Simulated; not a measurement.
# K13, PBE: a self-consistent calculation at fixed positions

Program: an electronic-structure code (development build), plane waves with its own PAW datasets. The system is an isolated atom, molecule or cluster in a periodic box.

## Input

Lengths are in Å, energies in eV and positions fractional. Keys for the starting density, mixing and convergence are left out.

```yaml
crystal:
  lattice:
    - [20.497113, 0.0, 0.0]
    - [0.0, 20.497113, 0.0]
    - [0.0, 0.0, 20.497113]
  atoms:
    - { symbol: K, position: [0.5, 0.5, 0.5] }
    - { symbol: K, position: [0.523724138, 0.397629812, 0.630601083] }
    - { symbol: K, position: [0.446930982, 0.325899021, 0.5] }
    - { symbol: K, position: [0.399482705, 0.530639397, 0.630601083] }
    - { symbol: K, position: [0.523724138, 0.602370188, 0.369398917] }
    - { symbol: K, position: [0.624241433, 0.633009586, 0.5] }
    - { symbol: K, position: [0.523724138, 0.663648983, 0.630601083] }
    - { symbol: K, position: [0.322689548, 0.458908606, 0.5] }
    - { symbol: K, position: [0.346413687, 0.561278795, 0.369398917] }
    - { symbol: K, position: [0.446930982, 0.530639397, 0.238797833] }
    - { symbol: K, position: [0.576793157, 0.428269209, 0.369398917] }
    - { symbol: K, position: [0.346413687, 0.356538418, 0.630601083] }
    - { symbol: K, position: [0.677310452, 0.458908606, 0.5] }
kpoints:
  mp_grid: { grid: [1, 1, 1], shift: [0.0, 0.0, 0.0] }
magnetization:
  spin_polarized: true
scf:
  occupations: { method: gaussian, width: 0.041 }
hamiltonian:
  pseudopotentials: { kind: paw }
  xc: pbe
basis:
  ecutwfc: 420
```

## Result

- Free energy: -19982.7078 eV per cell, -1537.1314 eV per atom (its zero depends on the PAW datasets)
- Energy extrapolated to zero smearing: -19982.7076 eV per cell
- Valence electrons: 117
- k-points at the start of the run: 1
- Spin: collinear
- Total spin moment of the cell: about 1.0 μB

Electrons near each atom are the smooth valence density's integral over a sphere (radii in Å: K 1.40). The spheres may overlap, only waves up to 11 Å⁻¹ are summed, and the values aren't ionic charges. The spin moments are the program's own, from other spheres that don't overlap.

| Atom | Electrons | Spin moment, μB |
|---|---|---|
| K 1 | 7.88 | 0.01 |
| K 2 | 7.84 | -0.01 |
| K 3 | 7.84 | 0.03 |
| K 4 | 7.84 | 0.04 |
| K 5 | 7.84 | -0.02 |
| K 6 | 7.83 | 0.03 |
| K 7 | 7.81 | 0.01 |
| K 8 | 7.85 | 0.03 |
| K 9 | 7.82 | -0.01 |
| K 10 | 7.82 | -0.01 |
| K 11 | 7.83 | 0.01 |
| K 12 | 7.84 | 0.02 |
| K 13 | 7.82 | 0.03 |

Long-wave Fourier components of the smooth valence density, as its integral over the cell times exp(-iG·r), in electrons:

| h k l | d, Å | Re | Im |
|---|---|---|---|
| 0 0 1 | 20.497 | -85.7 | -2.37 |
| 0 1 0 | 20.497 | -93.6 | -2.32 |
| 1 0 0 | 20.497 | -90.8 | -11.3 |
| 0 1 1 | 14.494 | 74.8 | 11.2 |
| 0 1 -1 | 14.494 | 60.2 | -1.96 |
| 1 0 1 | 14.494 | 67.5 | 6.84 |
| 1 0 -1 | 14.494 | 61.5 | 1.99 |
| 1 1 0 | 14.494 | 63.8 | 9.48 |
| 1 -1 0 | 14.494 | 79.5 | 9.88 |
| 1 1 1 | 11.834 | -47.8 | -18.5 |
| 1 1 -1 | 11.834 | -35.7 | 6.34 |
| 1 -1 1 | 11.834 | -54.5 | -0.28 |
| 1 -1 -1 | 11.834 | -60.5 | -1.97 |
| 0 0 2 | 10.249 | 29.6 | -9.48 |

This state isn't known to be the ground state.
